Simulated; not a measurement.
# PbCsBr3, a composed functional: a self-consistent calculation at fixed positions

Program: an electronic-structure code (development build), plane waves with its own PAW datasets. The cell matches entry 1533063 of the Crystallography Open Database, at 0.891 times its volume per atom.

## Input

Lengths are in Å, energies in eV and positions fractional. Keys for the starting density, mixing and convergence are left out.

```yaml
crystal:
  lattice:
    - [5.649356, 0.0, 0.0]
    - [0.0, 5.649356, 0.0]
    - [0.0, 0.0, 5.649356]
  atoms:
    - { symbol: Pb, position: [0.5, 0.5, 0.5] }
    - { symbol: Cs, position: [0.0, 0.0, 0.0] }
    - { symbol: Br, position: [0.0, 0.5, 0.5] }
    - { symbol: Br, position: [0.5, 0.0, 0.5] }
    - { symbol: Br, position: [0.5, 0.5, 0.0] }
kpoints:
  mp_grid: { grid: [2, 2, 2], shift: [0, 0, 0] }
magnetization:
  spin_polarized: false
scf:
  occupations: { method: fermi_dirac }
hamiltonian:
  pseudopotentials: { kind: paw }
  xc: { exchange: pbesol, correlation: pbesol, exx: { coeff: 0.3 } }
basis:
  ecutwfc: 420
```

## Result

The hybrid ran on the mesh above. Its free energy and density were then corrected to a 3×3×3 mesh, by adding the change that a PBEsol run showed between the two meshes.

- Free energy: -25695.7634 eV per cell, -5139.1527 eV per atom (its zero depends on the PAW datasets)
- Valence electrons: 44
- k-points at the start of the run: 4
- Spin: not polarised

Electrons near each atom are the smooth valence density's integral over a sphere (radii in Å: Pb 1.40, Cs 1.40, Br 1.40). The spheres may overlap, only waves up to 11 Å⁻¹ are summed, and the values aren't ionic charges.

| Atom | Electrons |
|---|---|
| Pb 1 | 11.96 |
| Cs 2 | 6.67 |
| Br 3 | 6.13 |
| Br 4 | 6.13 |
| Br 5 | 6.13 |

Long-wave Fourier components of the smooth valence density, as its integral over the cell times exp(-iG·r), in electrons:

| h k l | d, Å | Re | Im |
|---|---|---|---|
| 0 0 1 | 5.649 | -10.5 | 0.00 |
| 0 1 0 | 5.649 | -10.5 | 0.00 |
| 1 0 0 | 5.649 | -10.5 | 0.00 |
| 0 1 1 | 3.995 | 9.71 | 0.00 |
| 0 1 -1 | 3.995 | 9.71 | 0.00 |
| 1 0 1 | 3.995 | 9.71 | 0.00 |
| 1 0 -1 | 3.995 | 9.71 | 0.00 |
| 1 1 0 | 3.995 | 9.71 | 0.00 |
| 1 -1 0 | 3.995 | 9.71 | 0.00 |
| 1 1 1 | 3.262 | 5.38 | 0.00 |
| 1 1 -1 | 3.262 | 5.38 | 0.00 |
| 1 -1 1 | 3.262 | 5.38 | 0.00 |
| 1 -1 -1 | 3.262 | 5.38 | 0.00 |
| 0 0 2 | 2.825 | 17.3 | 0.00 |

This state isn't known to be the ground state.
